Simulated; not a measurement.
# Si2Co2Er, BLYP: a self-consistent calculation at fixed positions

Program: an electronic-structure code (development build), plane waves with its own PAW datasets. The cell is a known structure type with other elements put in, at an estimated volume. It was generated, and needn't be a real material.

## Input

Lengths are in Å, energies in eV and positions fractional. Keys for the starting density, mixing and convergence are left out.

```yaml
crystal:
  lattice:
    - [0.0, 3.927524, 0.0]
    - [3.927524, 0.0, 0.0]
    - [1.963762, 1.963762, -4.864502]
  atoms:
    - { symbol: Si, position: [0.38, 0.38, 0.24] }
    - { symbol: Si, position: [0.62, 0.62, 0.76] }
    - { symbol: Co, position: [0.75, 0.25, 0.5] }
    - { symbol: Co, position: [0.25, 0.75, 0.5] }
    - { symbol: Er, position: [0.0, 0.0, 0.0] }
kpoints:
  mp_grid: { grid: [5, 5, 4], shift: [0.5, 0.5, 0.5] }
magnetization:
  spin_polarized: false
scf:
  occupations: { method: fermi_dirac }
  lower_state_search: "off"
hamiltonian:
  pseudopotentials: { kind: paw }
  xc: blyp
basis:
  ecutwfc: 420
```

## Result

- Free energy: -23659.2012 eV per cell, -4731.8402 eV per atom (its zero depends on the PAW datasets)
- Energy extrapolated to zero smearing: -23658.9040 eV per cell
- Valence electrons: 64
- k-points at the start of the run: 30
- Spin: not polarised

Electrons near each atom are the smooth valence density's integral over a sphere (radii in Å: Si 1.40, Co 1.39, Er 1.40). The spheres may overlap, only waves up to 11 Å⁻¹ are summed, and the values aren't ionic charges.

| Atom | Electrons |
|---|---|
| Si 1 | 3.81 |
| Si 2 | 3.81 |
| Co 3 | 16.97 |
| Co 4 | 16.97 |
| Er 5 | 20.12 |

Long-wave Fourier components of the smooth valence density, as its integral over the cell times exp(-iG·r), in electrons:

| h k l | d, Å | Re | Im |
|---|---|---|---|
| 0 0 1 | 4.864 | -11.5 | 0.00 |
| 0 1 0 | 3.642 | 13.8 | 0.00 |
| 0 1 1 | 3.642 | 13.8 | 0.00 |
| 1 0 0 | 3.642 | 13.8 | 0.00 |
| 1 0 1 | 3.642 | 13.8 | 0.00 |
| 1 1 1 | 2.777 | -8.71 | 0.00 |
| 1 -1 0 | 2.777 | -8.71 | 0.00 |
| 0 1 2 | 2.501 | 13.5 | 0.00 |
| 0 1 -1 | 2.501 | 13.5 | 0.00 |
| 1 0 2 | 2.501 | 13.5 | 0.00 |
| 1 0 -1 | 2.501 | 13.5 | 0.00 |
| 0 0 2 | 2.432 | 33.6 | 0.00 |
| 1 1 0 | 2.412 | 34.6 | 0.00 |
| 1 1 2 | 2.412 | 34.6 | 0.00 |

This state isn't known to be the ground state.
